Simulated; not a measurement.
# Tl2Ba3Cl2O5, PBE: a self-consistent calculation at fixed positions

Program: an electronic-structure code (development build), plane waves with its own PAW datasets. The cell is a slab in vacuum. It was generated, and needn't be a real material.

## Input

Lengths are in Å, energies in eV and positions fractional. Keys for the starting density, mixing and convergence are left out.

```yaml
crystal:
  lattice:
    - [4.351405, 0.0, 0.0]
    - [0.103612, 4.391901, 0.0]
    - [0.0, 0.0, 21.060005]
  atoms:
    - { symbol: Tl, position: [0.95253, 0.892366, 0.420307] }
    - { symbol: Tl, position: [0.984724, 0.894627, 0.606159] }
    - { symbol: Ba, position: [0.508068, 0.446686, 0.509195] }
    - { symbol: Ba, position: [0.446808, 0.378207, 0.306957] }
    - { symbol: Ba, position: [0.925062, 0.877059, 0.087082] }
    - { symbol: Cl, position: [0.973105, 0.909005, 0.252135] }
    - { symbol: Cl, position: [0.405616, 0.346032, 0.154434] }
    - { symbol: O, position: [0.978757, 0.853649, 0.513865] }
    - { symbol: O, position: [0.991982, 0.462201, 0.398102] }
    - { symbol: O, position: [0.506643, 0.835588, 0.389523] }
    - { symbol: O, position: [0.473374, 0.877567, 0.002073] }
    - { symbol: O, position: [0.862742, 0.393867, 0.010763] }
kpoints:
  mp_grid: { grid: [4, 4, 1], shift: [0.0, 0.5, 0.0] }
magnetization:
  spin_polarized: false
scf:
  occupations: { method: gaussian, width: 0.0527 }
  lower_state_search: "off"
hamiltonian:
  pseudopotentials: { kind: paw }
  xc: pbe
basis:
  ecutwfc: 420
```

## Result

- Free energy: -45732.1651 eV per cell, -3811.0138 eV per atom (its zero depends on the PAW datasets)
- Energy extrapolated to zero smearing: -45732.1565 eV per cell
- Valence electrons: 100
- k-points at the start of the run: 8
- Spin: not polarised

Electrons near each atom are the smooth valence density's integral over a sphere (radii in Å: Tl 1.40, Ba 1.40, Cl 1.28, O 0.95). The spheres may overlap, only waves up to 11 Å⁻¹ are summed, and the values aren't ionic charges.

| Atom | Electrons |
|---|---|
| Tl 1 | 11.75 |
| Tl 2 | 11.47 |
| Ba 3 | 7.34 |
| Ba 4 | 7.34 |
| Ba 5 | 7.33 |
| Cl 6 | 6.21 |
| Cl 7 | 6.21 |
| O 8 | 5.78 |
| O 9 | 5.63 |
| O 10 | 5.57 |
| O 11 | 5.19 |
| O 12 | 5.21 |

Long-wave Fourier components of the smooth valence density, as its integral over the cell times exp(-iG·r), in electrons:

| h k l | d, Å | Re | Im |
|---|---|---|---|
| 0 0 1 | 21.060 | -25.5 | -31.8 |
| 0 0 2 | 10.530 | 26.8 | -0.98 |
| 0 0 3 | 7.020 | 7.39 | -9.19 |
| 0 0 4 | 5.265 | -2.54 | -3.69 |
| 0 1 0 | 4.392 | 11.1 | 16.3 |
| 1 0 0 | 4.350 | 16.4 | 6.87 |
| 0 1 1 | 4.299 | -6.60 | -9.28 |
| 0 1 -1 | 4.299 | -3.76 | -14.3 |
| 1 0 1 | 4.260 | -13.6 | 2.37 |
| 1 0 -1 | 4.260 | -12.2 | -2.67 |
| 0 0 5 | 4.212 | 16.5 | -4.43 |
| 0 1 2 | 4.053 | 3.22 | 4.77 |
| 0 1 -2 | 4.053 | 4.20 | 16.9 |
| 1 0 2 | 4.021 | 7.39 | 2.49 |

This state isn't known to be the ground state.
